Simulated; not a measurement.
# Hf2Bi2, PBE: a self-consistent calculation at fixed positions

Program: an electronic-structure code (development build), plane waves with its own PAW datasets. The cell is a known structure type with other elements put in, at an estimated volume. It was generated, and needn't be a real material.

## Input

Lengths are in Å, energies in eV and positions fractional. Keys for the starting density, mixing and convergence are left out.

```yaml
crystal:
  lattice:
    - [4.54311, 0.0, 0.0]
    - [-2.271555, 3.93445, 0.0]
    - [0.0, 0.0, 6.466008]
  atoms:
    - { symbol: Hf, position: [0.0, 0.0, 0.0] }
    - { symbol: Hf, position: [0.0, 0.0, 0.5] }
    - { symbol: Bi, position: [0.33333, 0.66667, 0.25] }
    - { symbol: Bi, position: [0.66666, 0.33333, 0.75] }
kpoints:
  mp_grid: { grid: [5, 5, 3], shift: [0.0, 0.0, 0.5] }
magnetization:
  spin_polarized: false
scf:
  occupations: { method: fermi_dirac }
  lower_state_search: "off"
hamiltonian:
  pseudopotentials: { kind: paw }
  xc: pbe
basis:
  ecutwfc: 420
```

## Result

- Free energy: -56236.0859 eV per cell, -14059.0215 eV per atom (its zero depends on the PAW datasets)
- Energy extrapolated to zero smearing: -56236.0415 eV per cell
- Valence electrons: 82
- k-points at the start of the run: 10
- Spin: not polarised

Electrons near each atom are the smooth valence density's integral over a sphere (radii in Å: Hf 1.40, Bi 1.40). The spheres may overlap, only waves up to 11 Å⁻¹ are summed, and the values aren't ionic charges.

| Atom | Electrons |
|---|---|
| Hf 1 | 23.81 |
| Hf 2 | 23.81 |
| Bi 3 | 13.02 |
| Bi 4 | 13.02 |

Long-wave Fourier components of the smooth valence density, as its integral over the cell times exp(-iG·r), in electrons:

| h k l | d, Å | Re | Im |
|---|---|---|---|
| 1 0 0 | 3.934 | 30.1 | 0.00 |
| 1 -1 0 | 3.934 | 30.1 | 0.00 |
| 0 1 0 | 3.934 | 30.1 | 0.00 |
| 1 0 1 | 3.361 | -15.3 | 0.00 |
| 1 0 -1 | 3.361 | 15.3 | 0.00 |
| 1 -1 1 | 3.361 | 15.3 | 0.00 |
| 1 -1 -1 | 3.361 | -15.3 | 0.00 |
| 0 1 1 | 3.361 | 15.3 | 0.00 |
| 0 1 -1 | 3.361 | -15.3 | 0.00 |
| 0 0 2 | 3.233 | 18.9 | 0.00 |
| 1 0 2 | 2.498 | 36.3 | 0.00 |
| 1 0 -2 | 2.498 | 36.3 | 0.00 |
| 1 -1 2 | 2.498 | 36.3 | 0.00 |
| 1 -1 -2 | 2.498 | 36.3 | 0.00 |

This state isn't known to be the ground state.
